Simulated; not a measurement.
# CsH2, PBE: a self-consistent calculation at fixed positions

Program: an electronic-structure code (development build), plane waves with its own PAW datasets. The cell is a known structure type with other elements put in, then strained and with its atoms displaced. It was generated, and needn't be a real material.

## Input

Lengths are in Å, energies in eV and positions fractional. Keys for the starting density, mixing and convergence are left out.

```yaml
crystal:
  lattice:
    - [-0.121881, 2.992812, 2.965329]
    - [2.853691, -0.014415, 2.857863]
    - [2.8389, 2.870555, 0.000376]
  atoms:
    - { symbol: Cs, position: [0.032876, 0.037627, 0.962698] }
    - { symbol: H, position: [0.254217, 0.27966, 0.256133] }
    - { symbol: H, position: [0.738039, 0.752188, 0.755812] }
kpoints:
  mp_grid: { grid: [5, 5, 5], shift: [0.5, 0.5, 0.0] }
magnetization:
  spin_polarized: false
scf:
  occupations: { method: fermi_dirac }
  lower_state_search: "off"
hamiltonian:
  pseudopotentials: { kind: paw }
  xc: pbe
basis:
  ecutwfc: 420
```

## Result

- Free energy: -5699.8102 eV per cell, -1899.9367 eV per atom (its zero depends on the PAW datasets)
- Energy extrapolated to zero smearing: -5699.7822 eV per cell
- Valence electrons: 11
- k-points at the start of the run: 63
- Spin: not polarised

Electrons near each atom are the smooth valence density's integral over a sphere (radii in Å: Cs 1.40, H 0.66). The spheres may overlap, only waves up to 11 Å⁻¹ are summed, and the values aren't ionic charges.

| Atom | Electrons |
|---|---|
| Cs 1 | 6.73 |
| H 2 | 0.61 |
| H 3 | 0.60 |

Long-wave Fourier components of the smooth valence density, as its integral over the cell times exp(-iG·r), in electrons:

| h k l | d, Å | Re | Im |
|---|---|---|---|
| 1 0 0 | 3.506 | 3.79 | -0.80 |
| 0 1 0 | 3.338 | 3.43 | -0.84 |
| 0 0 1 | 3.317 | 3.54 | 0.82 |
| 1 1 1 | 3.316 | 3.78 | -0.77 |
| 1 0 1 | 2.935 | 1.30 | 0.09 |
| 1 1 0 | 2.909 | 1.02 | -1.04 |
| 0 1 1 | 2.904 | 1.26 | 0.19 |
| 1 -1 0 | 2.113 | 1.87 | 0.15 |
| 2 1 1 | 2.104 | 1.74 | -0.44 |
| 1 0 -1 | 2.092 | 1.72 | -0.31 |
| 0 1 -1 | 2.030 | 1.52 | -0.38 |
| 1 2 1 | 2.019 | 1.45 | -0.47 |
| 1 1 2 | 2.018 | 1.54 | -0.12 |
| 2 0 1 | 1.814 | 0.24 | -0.03 |

This state isn't known to be the ground state.
